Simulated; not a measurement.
# Ca2Sn2O6, r2SCAN: a self-consistent calculation at fixed positions

Program: an electronic-structure code (development build), plane waves with its own PAW datasets. The cell is strained, with displaced atoms. It was generated, and needn't be a real material.

## Input

Lengths are in Å, energies in eV and positions fractional. Keys for the starting density, mixing and convergence are left out.

```yaml
crystal:
  lattice:
    - [2.535192, -1.645634, -4.598582]
    - [0.081912, 3.250953, -4.720465]
    - [3.540636, 1.753095, 4.56333]
  atoms:
    - { symbol: Ca, position: [0.362547, 0.383241, 0.115646] }
    - { symbol: Ca, position: [0.638799, 0.62429, 0.920489] }
    - { symbol: Sn, position: [0.15407, 0.149998, 0.481021] }
    - { symbol: Sn, position: [0.858568, 0.866181, 0.520101] }
    - { symbol: O, position: [0.566425, 0.945044, 0.734986] }
    - { symbol: O, position: [0.210592, 0.546056, 0.703683] }
    - { symbol: O, position: [0.979358, 0.174704, 0.700151] }
    - { symbol: O, position: [0.442064, 0.035767, 0.288504] }
    - { symbol: O, position: [0.81042, 0.451675, 0.271074] }
    - { symbol: O, position: [0.04626, 0.783682, 0.276947] }
kpoints:
  mp_grid: { grid: [4, 4, 4], shift: [0.5, 0.5, 0.0] }
magnetization:
  spin_polarized: false
scf:
  occupations: { method: fermi_dirac }
  lower_state_search: "off"
hamiltonian:
  pseudopotentials: { kind: paw }
  xc: r2scan
basis:
  ecutwfc: 500
```

## Result

- Free energy: -19139.4977 eV per cell, -1913.9498 eV per atom (its zero depends on the PAW datasets)
- Energy extrapolated to zero smearing: -19139.4977 eV per cell
- Valence electrons: 84
- k-points at the start of the run: 32
- Spin: not polarised

Electrons near each atom are the smooth valence density's integral over a sphere (radii in Å: Ca 1.40, Sn 1.40, O 0.95). The spheres may overlap, only waves up to 11 Å⁻¹ are summed, and the values aren't ionic charges.

| Atom | Electrons |
|---|---|
| Ca 1 | 8.54 |
| Ca 2 | 8.54 |
| Sn 3 | 12.77 |
| Sn 4 | 12.90 |
| O 5 | 5.68 |
| O 6 | 5.71 |
| O 7 | 5.91 |
| O 8 | 5.77 |
| O 9 | 5.71 |
| O 10 | 5.85 |

Long-wave Fourier components of the smooth valence density, as the integral over the cell of the density times exp(-iG·r), in electrons:

| h k l | d, Å | Re | Im |
|---|---|---|---|
| 0 0 1 | 5.177 | -16.1 | -1.59 |
| 0 1 0 | 4.681 | 6.12 | 0.70 |
| 1 1 -1 | 4.629 | 1.80 | -2.35 |
| 1 0 0 | 4.497 | 6.84 | -1.23 |
| 1 1 0 | 4.204 | -10.9 | 0.42 |
| 0 1 -1 | 4.092 | -17.3 | -0.62 |
| 1 0 -1 | 3.991 | -16.0 | 2.15 |
| 0 1 1 | 3.069 | -20.2 | 3.74 |
| 1 0 1 | 3.005 | -20.1 | 2.11 |
| 1 1 -2 | 2.996 | -14.1 | 0.85 |
| 1 2 -1 | 2.865 | 12.0 | -0.94 |
| 2 1 -1 | 2.747 | 12.9 | -0.81 |
| 1 -1 0 | 2.736 | 14.8 | 1.04 |
| 1 1 1 | 2.662 | 5.40 | -0.35 |

This state isn't known to be the ground state.
